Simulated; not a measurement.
# NbS8BaSnAg2, PBE: a self-consistent calculation at fixed positions

Program: an electronic-structure code (development build), plane waves with its own PAW datasets. The cell is a stack of two films. It was generated, and needn't be a real material.

## Input

Lengths are in Å, energies in eV and positions fractional. Keys for the starting density, mixing and convergence are left out.

```yaml
crystal:
  lattice:
    - [6.262766, -0.017345, -0.050061]
    - [-2.390867, 5.576229, -0.081644]
    - [-0.076741, -0.166974, 9.706455]
  atoms:
    - { symbol: Nb, position: [0.908653, 0.508917, 0.267068] }
    - { symbol: S, position: [0.107169, 0.764351, 0.096057] }
    - { symbol: S, position: [0.635268, 0.282961, 0.072669] }
    - { symbol: S, position: [0.639209, 0.729703, 0.251564] }
    - { symbol: S, position: [0.064561, 0.248644, 0.230752] }
    - { symbol: Ba, position: [0.704949, 0.616213, 0.707046] }
    - { symbol: Sn, position: [0.452137, 0.843925, 0.422193] }
    - { symbol: Ag, position: [0.061546, 0.294516, 0.563632] }
    - { symbol: Ag, position: [0.394147, 0.983488, 0.926691] }
    - { symbol: S, position: [0.467034, 0.265133, 0.431774] }
    - { symbol: S, position: [0.803255, 0.887393, 0.409791] }
    - { symbol: S, position: [0.244689, 0.708188, 0.64263] }
    - { symbol: S, position: [0.813062, 0.180167, 0.806477] }
kpoints:
  mp_grid: { grid: [3, 3, 2], shift: [0.5, 0.0, 0.0] }
magnetization:
  spin_polarized: false
scf:
  occupations: { method: fermi_dirac }
  lower_state_search: "off"
hamiltonian:
  pseudopotentials: { kind: paw }
  xc: pbe
basis:
  ecutwfc: 420
```

## Result

- Free energy: -38923.0000 eV per cell, -2994.0769 eV per atom (its zero depends on the PAW datasets)
- Energy extrapolated to zero smearing: -38922.8865 eV per cell
- Valence electrons: 123
- k-points at the start of the run: 10
- Spin: not polarised

Electrons near each atom are the smooth valence density's integral over a sphere (radii in Å: Nb 1.40, S 1.32, Ba 1.40, Sn 1.40, Ag 1.40). The spheres may overlap, only waves up to 11 Å⁻¹ are summed, and the values aren't ionic charges.

| Atom | Electrons |
|---|---|
| Nb 1 | 11.46 |
| S 2 | 5.28 |
| S 3 | 5.25 |
| S 4 | 5.89 |
| S 5 | 5.32 |
| Ba 6 | 7.33 |
| Sn 7 | 12.66 |
| Ag 8 | 17.96 |
| Ag 9 | 18.03 |
| S 10 | 5.20 |
| S 11 | 6.08 |
| S 12 | 5.29 |
| S 13 | 5.11 |

Long-wave Fourier components of the smooth valence density, as its integral over the cell times exp(-iG·r), in electrons:

| h k l | d, Å | Re | Im |
|---|---|---|---|
| 0 0 1 | 9.701 | -16.6 | -6.89 |
| 1 0 0 | 5.747 | -1.05 | -2.10 |
| 0 1 0 | 5.567 | 5.65 | -1.21 |
| 1 -1 0 | 5.149 | -25.4 | 6.82 |
| 1 0 -1 | 5.008 | -19.6 | 3.41 |
| 0 1 -1 | 4.904 | 7.04 | -4.54 |
| 1 0 1 | 4.884 | -4.47 | -4.38 |
| 0 0 2 | 4.851 | 8.10 | 6.19 |
| 0 1 1 | 4.756 | 20.3 | 10.9 |
| 1 -1 1 | 4.561 | -16.7 | -29.4 |
| 1 -1 -1 | 4.535 | -9.76 | -29.0 |
| 1 0 -2 | 3.760 | -11.1 | 5.99 |
| 0 1 -2 | 3.723 | 30.1 | -31.0 |
| 1 0 2 | 3.656 | -13.6 | -45.9 |

This state isn't known to be the ground state.
